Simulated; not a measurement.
# Cd2Tm2, PBE: a self-consistent calculation at fixed positions

Program: an electronic-structure code (development build), plane waves with its own PAW datasets. The cell is a known structure type with other elements put in, at an estimated volume. It was generated, and needn't be a real material.

## Input

Lengths are in Å, energies in eV and positions fractional. Keys for the starting density, mixing and convergence are left out.

```yaml
crystal:
  lattice:
    - [2.71296095, 5.4259219, 2.71296095]
    - [2.71296095, 0.0, 2.71296095]
    - [-2.71296095, 0.0, 2.71296095]
  atoms:
    - { symbol: Cd, position: [0.0, 0.0, 0.0] }
    - { symbol: Cd, position: [0.5, 0.0, 0.5] }
    - { symbol: Tm, position: [0.0, 0.5, 0.5] }
    - { symbol: Tm, position: [0.5, 0.5, 0.0] }
kpoints:
  mp_grid: { grid: [4, 6, 5], shift: [0.0, 0.0, 0.0] }
magnetization:
  spin_polarized: false
scf:
  occupations: { method: fermi_dirac, width: 0.0192 }
hamiltonian:
  pseudopotentials: { kind: paw }
  xc: pbe
basis:
  ecutwfc: 420
```

## Result

- Free energy: -42327.7543 eV per cell, -10581.9386 eV per atom (its zero depends on the PAW datasets)
- Energy extrapolated to zero smearing: -42327.7338 eV per cell
- Valence electrons: 86
- k-points at the start of the run: 42
- Spin: not polarised

Electrons near each atom are the smooth valence density's integral over a sphere (radii in Å: Cd 1.40, Tm 1.40). The spheres may overlap, only waves up to 11 Å⁻¹ are summed, and the values aren't ionic charges.

| Atom | Electrons |
|---|---|
| Cd 1 | 19.28 |
| Cd 2 | 19.28 |
| Tm 3 | 21.22 |
| Tm 4 | 21.22 |

Long-wave Fourier components of the smooth valence density, as its integral over the cell times exp(-iG·r), in electrons:

| h k l | d, Å | Re | Im |
|---|---|---|---|
| 0 1 0 | 3.133 | -4.72 | 0.00 |
| 1 0 1 | 3.133 | -4.72 | 0.00 |
| 1 0 -1 | 3.133 | -4.72 | 0.00 |
| 2 1 0 | 3.133 | -4.72 | 0.00 |
| 1 1 1 | 2.713 | 54.5 | 0.00 |
| 1 1 -1 | 2.713 | 54.5 | 0.00 |
| 2 0 0 | 2.713 | 54.5 | 0.00 |
| 0 0 2 | 1.918 | 39.8 | 0.00 |
| 1 -1 1 | 1.918 | 39.8 | 0.00 |
| 1 -1 -1 | 1.918 | 39.8 | 0.00 |
| 2 2 0 | 1.918 | 39.8 | 0.00 |
| 3 1 1 | 1.918 | 39.8 | 0.00 |
| 3 1 -1 | 1.918 | 39.8 | 0.00 |
| 2 1 -2 | 1.636 | -4.89 | 0.00 |

This state isn't known to be the ground state.
